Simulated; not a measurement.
# Pr2Se2Te4, PBE +U: a self-consistent calculation at fixed positions

Program: an electronic-structure code (development build), plane waves with its own PAW datasets. The cell is strained, with displaced atoms. It was generated, and needn't be a real material.

## Input

Lengths are in Å, energies in eV and positions fractional. Keys for the starting density, mixing and convergence are left out.

```yaml
crystal:
  lattice:
    - [4.216788, 0.001277, 0.03689]
    - [2.104645, -12.419831, -0.352934]
    - [-0.036977, -0.12675, -4.176681]
  atoms:
    - { symbol: Pr, position: [0.120572, 0.647754, 0.726585], spin: 2.0 }
    - { symbol: Pr, position: [0.794698, 0.357195, 0.230478], spin: -2.0 }
    - { symbol: Se, position: [0.287491, 0.404255, 0.805531] }
    - { symbol: Se, position: [0.682165, 0.59141, 0.246436] }
    - { symbol: Te, position: [0.852958, 0.170521, 0.757339] }
    - { symbol: Te, position: [0.079972, 0.857177, 0.215131] }
    - { symbol: Te, position: [0.55703, 0.824256, 0.786393] }
    - { symbol: Te, position: [0.491274, 0.144063, 0.233501] }
kpoints:
  mp_grid: { grid: [4, 2, 4], shift: [0.0, 0.0, 0.0] }
magnetization:
  spin_polarized: true
scf:
  occupations: { method: fermi_dirac }
hamiltonian:
  pseudopotentials: { kind: paw }
  xc: pbe
  hubbard:
    projectors: all-electron-ortho-atomic
    sites: [{ species: Pr, l: f, u_eff: 4.64 }]
basis:
  ecutwfc: 420
```

## Result

- Free energy: -52732.3811 eV per cell, -6591.5476 eV per atom (its zero depends on the PAW datasets)
- Energy extrapolated to zero smearing: -52732.3424 eV per cell
- Valence electrons: 122
- k-points at the start of the run: 20
- Spin: collinear
- Total spin moment of the cell: about 0.0 μB

Electrons near each atom are the smooth valence density's integral over a sphere (radii in Å: Pr 1.40, Se 1.40, Te 1.40). The spheres may overlap, only waves up to 11 Å⁻¹ are summed, and the values aren't ionic charges. The spin moments are the program's own, from other spheres that don't overlap.

| Atom | Electrons | Spin moment, μB |
|---|---|---|
| Pr 1 | 10.42 | 1.99 |
| Pr 2 | 10.45 | -1.96 |
| Se 3 | 15.20 | 0.01 |
| Se 4 | 15.16 | -0.01 |
| Te 5 | 14.30 | 0.00 |
| Te 6 | 14.14 | -0.01 |
| Te 7 | 14.23 | -0.01 |
| Te 8 | 14.24 | 0.00 |

Long-wave Fourier components of the smooth valence density, as its integral over the cell times exp(-iG·r), in electrons:

| h k l | d, Å | Re | Im |
|---|---|---|---|
| 0 1 0 | 12.403 | -7.50 | 0.04 |
| 0 2 0 | 6.202 | -16.1 | 0.02 |
| 0 0 1 | 4.170 | 11.5 | -0.76 |
| 1 1 0 | 4.157 | 5.08 | 4.33 |
| 1 0 0 | 4.157 | -5.72 | 8.63 |
| 0 3 0 | 4.135 | -24.7 | -1.39 |
| 0 1 1 | 4.027 | 1.33 | -3.64 |
| 0 1 -1 | 3.883 | -1.67 | 1.31 |
| 1 2 0 | 3.756 | 16.8 | -0.57 |
| 1 -1 0 | 3.756 | -4.46 | -1.31 |
| 0 2 1 | 3.562 | -8.77 | -0.28 |
| 0 2 -1 | 3.368 | 7.46 | 15.9 |
| 1 3 0 | 3.213 | -6.60 | 2.40 |
| 1 -2 0 | 3.212 | -19.9 | -9.78 |

This state isn't known to be the ground state. An open f shell has many self-consistent states, and a run often ends in a higher one.
